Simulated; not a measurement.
# Ti4O8Zn2, PBE +U: a self-consistent calculation at fixed positions

Program: an electronic-structure code (development build), plane waves with its own PAW datasets. The cell is a known structure type with other elements put in, at an estimated volume. It was generated, and needn't be a real material.

## Input

Lengths are in Å, energies in eV and positions fractional. Keys for the starting density, mixing and convergence are left out.

```yaml
crystal:
  lattice:
    - [0.0, 4.33624245, 4.33624245]
    - [4.33624245, 0.0, 4.33624245]
    - [4.33624245, 4.33624245, 0.0]
  atoms:
    - { symbol: Ti, position: [0.625, 0.625, 0.625], spin: 1.0 }
    - { symbol: Ti, position: [0.125, 0.625, 0.625], spin: 1.0 }
    - { symbol: Ti, position: [0.625, 0.625, 0.125], spin: 1.0 }
    - { symbol: Ti, position: [0.625, 0.125, 0.625], spin: -1.0 }
    - { symbol: O, position: [0.38, 0.38, 0.38] }
    - { symbol: O, position: [0.39, 0.87, 0.87] }
    - { symbol: O, position: [0.38, 0.38, 0.86] }
    - { symbol: O, position: [0.87, 0.39, 0.87] }
    - { symbol: O, position: [0.86, 0.38, 0.38] }
    - { symbol: O, position: [0.87, 0.87, 0.87] }
    - { symbol: O, position: [0.38, 0.86, 0.38] }
    - { symbol: O, position: [0.87, 0.87, 0.39] }
    - { symbol: Zn, position: [0.0, 0.0, 0.0] }
    - { symbol: Zn, position: [0.25, 0.25, 0.25] }
kpoints:
  mp_grid: { grid: [4, 4, 4], shift: [0.0, 0.0, 0.0] }
magnetization:
  spin_polarized: true
scf:
  occupations: { method: fermi_dirac, width: 0.1188 }
hamiltonian:
  pseudopotentials: { kind: paw }
  xc: pbe
  hubbard:
    projectors: all-electron-ortho-atomic
    sites: [{ species: Ti, l: d, u_eff: 2.77 }]
basis:
  ecutwfc: 420
```

## Result

- Free energy: -21182.3210 eV per cell, -1513.0229 eV per atom (its zero depends on the PAW datasets)
- Energy extrapolated to zero smearing: -21182.3182 eV per cell
- Valence electrons: 120
- k-points at the start of the run: 36 (the crystal's symmetry wasn't imposed)
- Spin: collinear
- Total spin moment of the cell: about 2.0 μB

Electrons near each atom are the smooth valence density's integral over a sphere (radii in Å: Ti 1.40, O 0.95, Zn 1.40). The spheres may overlap, only waves up to 11 Å⁻¹ are summed, and the values aren't ionic charges. The spin moments are the program's own, from other spheres that don't overlap.

| Atom | Electrons | Spin moment, μB |
|---|---|---|
| Ti 1 | 11.11 | 0.73 |
| Ti 2 | 11.11 | 0.73 |
| Ti 3 | 11.11 | 0.73 |
| Ti 4 | 11.12 | -0.70 |
| O 5 | 5.73 | 0.00 |
| O 6 | 5.73 | 0.00 |
| O 7 | 5.73 | 0.00 |
| O 8 | 5.73 | 0.00 |
| O 9 | 5.73 | 0.00 |
| O 10 | 5.73 | 0.00 |
| O 11 | 5.73 | 0.00 |
| O 12 | 5.73 | 0.00 |
| Zn 13 | 11.90 | 0.00 |
| Zn 14 | 11.90 | 0.00 |

Long-wave Fourier components of the smooth valence density, as its integral over the cell times exp(-iG·r), in electrons:

| h k l | d, Å | Re | Im |
|---|---|---|---|
| 0 0 1 | 5.007 | -4.79 | 4.79 |
| 0 1 0 | 5.007 | -4.81 | 4.81 |
| 1 0 0 | 5.007 | -4.79 | 4.79 |
| 1 1 1 | 5.007 | -4.79 | -4.79 |
| 0 1 -1 | 3.066 | 17.3 | 0.00 |
| 1 0 -1 | 3.066 | 17.3 | 0.00 |
| 1 1 2 | 3.066 | 17.3 | 0.00 |
| 1 2 1 | 3.066 | 17.3 | 0.00 |
| 1 -1 0 | 3.066 | 17.3 | 0.00 |
| 2 1 1 | 3.066 | 17.3 | 0.00 |
| 0 1 2 | 2.615 | 16.4 | 16.4 |
| 0 2 1 | 2.615 | 16.5 | 16.5 |
| 1 0 2 | 2.615 | 16.4 | 16.4 |
| 1 1 -1 | 2.615 | 16.6 | -16.6 |

This state isn't known to be the ground state.
